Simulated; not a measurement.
# MgZnAg2, r2SCAN: a self-consistent calculation at fixed positions

Program: an electronic-structure code (development build), plane waves with its own PAW datasets. The cell is strained, with displaced atoms. It was generated, and needn't be a real material.

## Input

Lengths are in Å, energies in eV and positions fractional. Keys for the starting density, mixing and convergence are left out.

```yaml
crystal:
  lattice:
    - [-0.010627, 3.25705, 3.225869]
    - [3.307066, -0.044059, 3.259301]
    - [3.265141, 3.248557, -0.002134]
  atoms:
    - { symbol: Mg, position: [0.035398, 0.953389, 0.945563] }
    - { symbol: Zn, position: [0.593362, 0.475989, 0.449655] }
    - { symbol: Ag, position: [0.223488, 0.22796, 0.267947] }
    - { symbol: Ag, position: [0.752798, 0.825256, 0.706351] }
kpoints:
  mp_grid: { grid: [5, 5, 5], shift: [0.5, 0.5, 0.5] }
magnetization:
  spin_polarized: false
scf:
  occupations: { method: fermi_dirac }
  lower_state_search: "off"
hamiltonian:
  pseudopotentials: { kind: paw }
  xc: r2scan
basis:
  ecutwfc: 500
```

## Result

- Free energy: -20459.7041 eV per cell, -5114.9260 eV per atom (its zero depends on the PAW datasets)
- Energy extrapolated to zero smearing: -20459.6853 eV per cell
- Valence electrons: 60
- k-points at the start of the run: 63
- Spin: not polarised

Electrons near each atom are the smooth valence density's integral over a sphere (radii in Å: Mg 1.40, Zn 1.40, Ag 1.40). The spheres may overlap, only waves up to 11 Å⁻¹ are summed, and the values aren't ionic charges.

| Atom | Electrons |
|---|---|
| Mg 1 | 9.08 |
| Zn 2 | 11.28 |
| Ag 3 | 18.19 |
| Ag 4 | 18.19 |

Long-wave Fourier components of the smooth valence density, as its integral over the cell times exp(-iG·r), in electrons:

| h k l | d, Å | Re | Im |
|---|---|---|---|
| 0 1 0 | 3.821 | 6.80 | -0.63 |
| 1 0 0 | 3.769 | 2.42 | 3.70 |
| 0 0 1 | 3.757 | -7.20 | -0.76 |
| 1 1 1 | 3.754 | -8.15 | 4.33 |
| 0 1 1 | 3.291 | -12.8 | 10.8 |
| 1 0 1 | 3.274 | -10.6 | -5.62 |
| 1 1 0 | 3.243 | -9.19 | -0.93 |
| 1 -1 0 | 2.340 | 29.9 | -3.19 |
| 1 2 1 | 2.321 | 29.0 | 1.16 |
| 0 1 -1 | 2.317 | 30.2 | -5.77 |
| 1 1 2 | 2.303 | 31.2 | 6.98 |
| 1 0 -1 | 2.299 | 28.6 | -8.99 |
| 2 1 1 | 2.292 | 30.2 | -2.24 |
| 0 2 1 | 1.997 | -8.27 | 2.64 |

This state isn't known to be the ground state.
